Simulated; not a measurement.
# Bi2Fe2O6, a composed functional: a self-consistent calculation at fixed positions

Program: an electronic-structure code (development build), plane waves with its own PAW datasets. The cell matches entry 2102909 of the Crystallography Open Database, at 1.002 times its volume per atom.

## Input

Lengths are in Å, energies in eV and positions fractional. Keys for the starting density, mixing and convergence are left out.

```yaml
crystal:
  lattice:
    - [2.79136492, 1.61159868, 4.62635005]
    - [-2.79136492, 1.61159868, 4.62635005]
    - [0.0, -3.22318735, 4.62635005]
  atoms:
    - { symbol: Bi, position: [0.0, 0.0, 0.0] }
    - { symbol: Bi, position: [0.5, 0.5, 0.5] }
    - { symbol: Fe, position: [0.22021, 0.22021, 0.22021] }
    - { symbol: Fe, position: [0.72021, 0.72021, 0.72021] }
    - { symbol: O, position: [0.39873, 0.52303, 0.93373] }
    - { symbol: O, position: [0.93373, 0.39873, 0.52303] }
    - { symbol: O, position: [0.52303, 0.93373, 0.39873] }
    - { symbol: O, position: [0.43373, 0.02303, 0.89873] }
    - { symbol: O, position: [0.02303, 0.89873, 0.43373] }
    - { symbol: O, position: [0.89873, 0.43373, 0.02303] }
kpoints:
  mp_grid: { grid: [4, 4, 4], shift: [0.0, 0.0, 0.0] }
magnetization:
  spin_polarized: false
scf:
  occupations: { method: fermi_dirac }
  lower_state_search: "off"
hamiltonian:
  pseudopotentials: { kind: paw }
  xc: { exchange: b88, correlation: lda }
basis:
  ecutwfc: 420
```

## Result

- Free energy: -37564.4431 eV per cell, -3756.4443 eV per atom (its zero depends on the PAW datasets)
- Energy extrapolated to zero smearing: -37564.2779 eV per cell
- Valence electrons: 98
- k-points at the start of the run: 13
- Spin: not polarised

Electrons near each atom are the smooth valence density's integral over a sphere (radii in Å: Bi 1.40, Fe 1.40, O 0.95). The spheres may overlap, only waves up to 11 Å⁻¹ are summed, and the values aren't ionic charges.

| Atom | Electrons |
|---|---|
| Bi 1 | 12.65 |
| Bi 2 | 12.65 |
| Fe 3 | 16.07 |
| Fe 4 | 16.07 |
| O 5 | 5.68 |
| O 6 | 5.68 |
| O 7 | 5.68 |
| O 8 | 5.68 |
| O 9 | 5.68 |
| O 10 | 5.68 |

Long-wave Fourier components of the smooth valence density, as its integral over the cell times exp(-iG·r), in electrons:

| h k l | d, Å | Re | Im |
|---|---|---|---|
| 0 1 1 | 3.967 | -10.1 | -16.2 |
| 1 0 1 | 3.967 | -10.1 | -16.2 |
| 1 1 0 | 3.967 | -10.1 | -16.2 |
| 1 2 1 | 2.819 | 26.4 | 8.77 |
| 2 1 1 | 2.819 | 26.4 | 8.77 |
| 1 1 2 | 2.819 | 26.4 | 8.77 |
| 0 1 -1 | 2.791 | 26.7 | 0.00 |
| 1 0 -1 | 2.791 | 26.7 | 0.00 |
| 1 -1 0 | 2.791 | 26.7 | 0.00 |
| 0 2 1 | 2.390 | 8.68 | -6.71 |
| 1 2 0 | 2.390 | -8.68 | 6.71 |
| 2 0 1 | 2.390 | -8.68 | 6.71 |
| 2 1 0 | 2.390 | 8.68 | -6.71 |
| 0 1 2 | 2.390 | -8.68 | 6.71 |

This state isn't known to be the ground state.
